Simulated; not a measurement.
# ON2, PBE: a self-consistent calculation at fixed positions

Program: an electronic-structure code (development build), plane waves with its own PAW datasets. The cell is a crystal's, with a point defect. It was generated, and needn't be a real material.

## Input

Lengths are in Å, energies in eV and positions fractional. Keys for the starting density, mixing and convergence are left out.

```yaml
crystal:
  lattice:
    - [-0.029085, 2.799686, 2.875585]
    - [2.806056, -0.05785, 2.90435]
    - [2.891036, 2.913431, -0.14283]
  atoms:
    - { symbol: O, position: [0.553529, 0.618332, 0.434564] }
    - { symbol: "N", position: [0.233291, 0.232257, 0.206718] }
    - { symbol: "N", position: [0.715223, 0.829863, 0.676077] }
kpoints:
  mp_grid: { grid: [5, 5, 5], shift: [0.5, 0.5, 0.5] }
magnetization:
  spin_polarized: false
scf:
  occupations: { method: fermi_dirac }
  lower_state_search: "off"
hamiltonian:
  pseudopotentials: { kind: paw }
  xc: pbe
basis:
  ecutwfc: 420
```

## Result

- Free energy: -1320.3038 eV per cell, -440.1013 eV per atom (its zero depends on the PAW datasets)
- Energy extrapolated to zero smearing: -1320.2376 eV per cell
- Valence electrons: 16
- k-points at the start of the run: 63
- Spin: not polarised

Electrons near each atom are the smooth valence density's integral over a sphere (radii in Å: O 0.95, N 1.02). The spheres may overlap, only waves up to 11 Å⁻¹ are summed, and the values aren't ionic charges.

| Atom | Electrons |
|---|---|
| O 1 | 5.11 |
| N 2 | 3.95 |
| N 3 | 3.96 |

Long-wave Fourier components of the smooth valence density, as the integral over the cell of the density times exp(-iG·r), in electrons:

| h k l | d, Å | Re | Im |
|---|---|---|---|
| 0 0 1 | 3.481 | -4.83 | -2.07 |
| 0 1 0 | 3.348 | -1.35 | 2.62 |
| 1 0 0 | 3.306 | -4.60 | 1.38 |
| 1 1 1 | 3.264 | -4.47 | 2.36 |
| 1 1 0 | 2.956 | -3.88 | -3.47 |
| 1 0 1 | 2.881 | -0.95 | -2.66 |
| 0 1 1 | 2.861 | -1.78 | -2.32 |
| 0 1 -1 | 2.126 | 4.41 | -4.77 |
| 1 0 -1 | 2.096 | 6.01 | -2.82 |
| 1 1 2 | 2.049 | 5.79 | 1.70 |
| 1 2 1 | 2.018 | 3.77 | -2.46 |
| 1 -1 0 | 2.013 | 5.93 | 2.31 |
| 2 1 1 | 2.006 | 4.78 | -0.69 |
| 1 1 -1 | 1.825 | 0.73 | 2.00 |

This state isn't known to be the ground state.
